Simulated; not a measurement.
# F6Rb2Ca2, r2SCAN: a self-consistent calculation at fixed positions

Program: an electronic-structure code (development build), plane waves with its own PAW datasets. The cell is a slab in vacuum. It was generated, and needn't be a real material.

## Input

Lengths are in Å, energies in eV and positions fractional. Keys for the starting density, mixing and convergence are left out.

```yaml
crystal:
  lattice:
    - [4.392792, 0.0, 0.0]
    - [0.063201, -6.276012, 0.0]
    - [0.0, 0.0, 18.194153]
  atoms:
    - { symbol: F, position: [0.985067, 0.628292, 0.043177] }
    - { symbol: F, position: [0.984911, 0.125647, 0.209421] }
    - { symbol: F, position: [0.465366, 0.871446, 0.136986] }
    - { symbol: F, position: [0.486947, 0.385764, 0.310536] }
    - { symbol: F, position: [0.502084, 0.362876, 0.130515] }
    - { symbol: F, position: [0.508405, 0.848085, 0.301795] }
    - { symbol: Rb, position: [0.984258, 0.110007, 0.050088] }
    - { symbol: Rb, position: [0.945025, 0.624132, 0.224286] }
    - { symbol: Ca, position: [0.512772, 0.626858, 0.04312] }
    - { symbol: Ca, position: [0.471809, 0.120581, 0.225251] }
kpoints:
  mp_grid: { grid: [4, 3, 1], shift: [0.0, 0.5, 0.0] }
magnetization:
  spin_polarized: false
scf:
  occupations: { method: fermi_dirac }
  lower_state_search: "off"
hamiltonian:
  pseudopotentials: { kind: paw }
  xc: r2scan
basis:
  ecutwfc: 500
```

## Result

- Free energy: -15071.3001 eV per cell, -1507.1300 eV per atom (its zero depends on the PAW datasets)
- Energy extrapolated to zero smearing: -15071.2258 eV per cell
- Valence electrons: 80
- k-points at the start of the run: 7
- Spin: not polarised

Electrons near each atom are the smooth valence density's integral over a sphere (radii in Å: F 0.96, Rb 1.40, Ca 1.40). The spheres may overlap, only waves up to 11 Å⁻¹ are summed, and the values aren't ionic charges.

| Atom | Electrons |
|---|---|
| F 1 | 6.75 |
| F 2 | 6.75 |
| F 3 | 6.72 |
| F 4 | 6.62 |
| F 5 | 6.71 |
| F 6 | 6.65 |
| Rb 7 | 7.45 |
| Rb 8 | 7.45 |
| Ca 9 | 8.54 |
| Ca 10 | 8.65 |

Long-wave Fourier components of the smooth valence density, as the integral over the cell of the density times exp(-iG·r), in electrons:

| h k l | d, Å | Re | Im |
|---|---|---|---|
| 0 0 1 | 18.194 | 33.1 | -56.0 |
| 0 0 2 | 9.097 | -14.4 | -26.3 |
| 0 1 0 | 6.276 | -0.16 | 1.59 |
| 0 0 3 | 6.065 | 3.35 | 0.49 |
| 0 1 1 | 5.933 | -5.54 | 0.58 |
| 0 1 -1 | 5.933 | -0.05 | 7.99 |
| 0 1 2 | 5.166 | -9.41 | 6.95 |
| 0 1 -2 | 5.166 | -9.05 | 10.3 |
| 0 0 4 | 4.548 | 11.8 | -14.4 |
| 1 0 0 | 4.393 | -15.3 | 1.65 |
| 0 1 3 | 4.361 | -2.92 | 15.9 |
| 0 1 -3 | 4.361 | -15.3 | 0.58 |
| 1 0 1 | 4.270 | 3.09 | 16.2 |
| 1 0 -1 | 4.270 | 1.77 | -13.8 |

This state isn't known to be the ground state.
